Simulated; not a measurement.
# Na4O8Ga4, a composed functional: a self-consistent calculation at fixed positions

Program: an electronic-structure code (development build), plane waves with its own PAW datasets. The cell is a slab in vacuum. It was generated, and needn't be a real material.

## Input

Lengths are in Å, energies in eV and positions fractional. Keys for the starting density, mixing and convergence are left out.

```yaml
crystal:
  lattice:
    - [5.14182, 0.0, 0.0]
    - [-0.053445, -7.094971, 0.0]
    - [0.0, 0.0, 22.09419378]
  atoms:
    - { symbol: Na, position: [0.008107, 0.88446, 0.42016945] }
    - { symbol: Na, position: [0.500312, 0.115505, 0.38569113] }
    - { symbol: Na, position: [0.482483, 0.36931, 0.50383613] }
    - { symbol: Na, position: [0.003225, 0.625573, 0.53631496] }
    - { symbol: O, position: [0.08766, 0.161059, 0.61528354] }
    - { symbol: O, position: [0.551371, 0.824549, 0.42633106] }
    - { symbol: O, position: [0.576158, 0.633681, 0.54832881] }
    - { symbol: O, position: [0.096518, 0.309008, 0.49388401] }
    - { symbol: O, position: [0.187047, 0.901783, 0.51573577] }
    - { symbol: O, position: [0.677836, 0.03441, 0.53961541] }
    - { symbol: O, position: [0.669741, 0.420981, 0.4118881] }
    - { symbol: O, position: [0.171632, 0.603677, 0.3956082] }
    - { symbol: Ga, position: [0.01007, 0.102669, 0.53687209] }
    - { symbol: Ga, position: [0.488087, 0.862545, 0.5087856] }
    - { symbol: Ga, position: [0.534476, 0.625211, 0.38471646] }
    - { symbol: Ga, position: [0.98796, 0.399459, 0.40658151] }
kpoints:
  mp_grid: { grid: [4, 3, 1], shift: [0.5, 0.0, 0.0] }
magnetization:
  spin_polarized: false
scf:
  occupations: { method: fermi_dirac, width: 0.0288 }
  lower_state_search: "off"
hamiltonian:
  pseudopotentials: { kind: paw }
  xc: { exchange: pbe, correlation: lda }
efield:
  axis: 3
  dipole_correction: true
basis:
  ecutwfc: 420
```

## Result

- Free energy: -25861.7510 eV per cell, -1616.3594 eV per atom (its zero depends on the PAW datasets)
- Energy extrapolated to zero smearing: -25861.7167 eV per cell
- Valence electrons: 136
- k-points at the start of the run: 6
- Spin: not polarised

Electrons near each atom are the smooth valence density's integral over a sphere (radii in Å: Na 1.40, O 0.95, Ga 1.40). The spheres may overlap, only waves up to 11 Å⁻¹ are summed, and the values aren't ionic charges.

| Atom | Electrons |
|---|---|
| Na 1 | 8.42 |
| Na 2 | 8.29 |
| Na 3 | 8.61 |
| Na 4 | 8.40 |
| O 5 | 5.38 |
| O 6 | 5.85 |
| O 7 | 5.57 |
| O 8 | 5.71 |
| O 9 | 6.04 |
| O 10 | 5.84 |
| O 11 | 5.95 |
| O 12 | 5.79 |
| Ga 13 | 13.92 |
| Ga 14 | 14.55 |
| Ga 15 | 13.59 |
| Ga 16 | 13.48 |

Long-wave Fourier components of the smooth valence density, as its integral over the cell times exp(-iG·r), in electrons:

| h k l | d, Å | Re | Im |
|---|---|---|---|
| 0 0 1 | 22.094 | -121 | -21.5 |
| 0 0 2 | 11.047 | 82.4 | 31.4 |
| 0 0 3 | 7.365 | -36.8 | -23.8 |
| 0 1 0 | 7.095 | 0.41 | 5.16 |
| 0 1 1 | 6.755 | 3.04 | 7.00 |
| 0 1 -1 | 6.755 | -7.82 | -17.2 |
| 0 1 2 | 5.970 | -0.48 | -14.3 |
| 0 1 -2 | 5.970 | 15.1 | 23.9 |
| 0 0 4 | 5.524 | 1.29 | 1.67 |
| 1 0 0 | 5.142 | -1.06 | -1.65 |
| 0 1 3 | 5.110 | -6.83 | 14.7 |
| 0 1 -3 | 5.110 | -18.4 | -22.4 |
| 1 0 1 | 5.008 | 2.90 | 10.6 |
| 1 0 -1 | 5.008 | -2.44 | -7.23 |

This state isn't known to be the ground state.
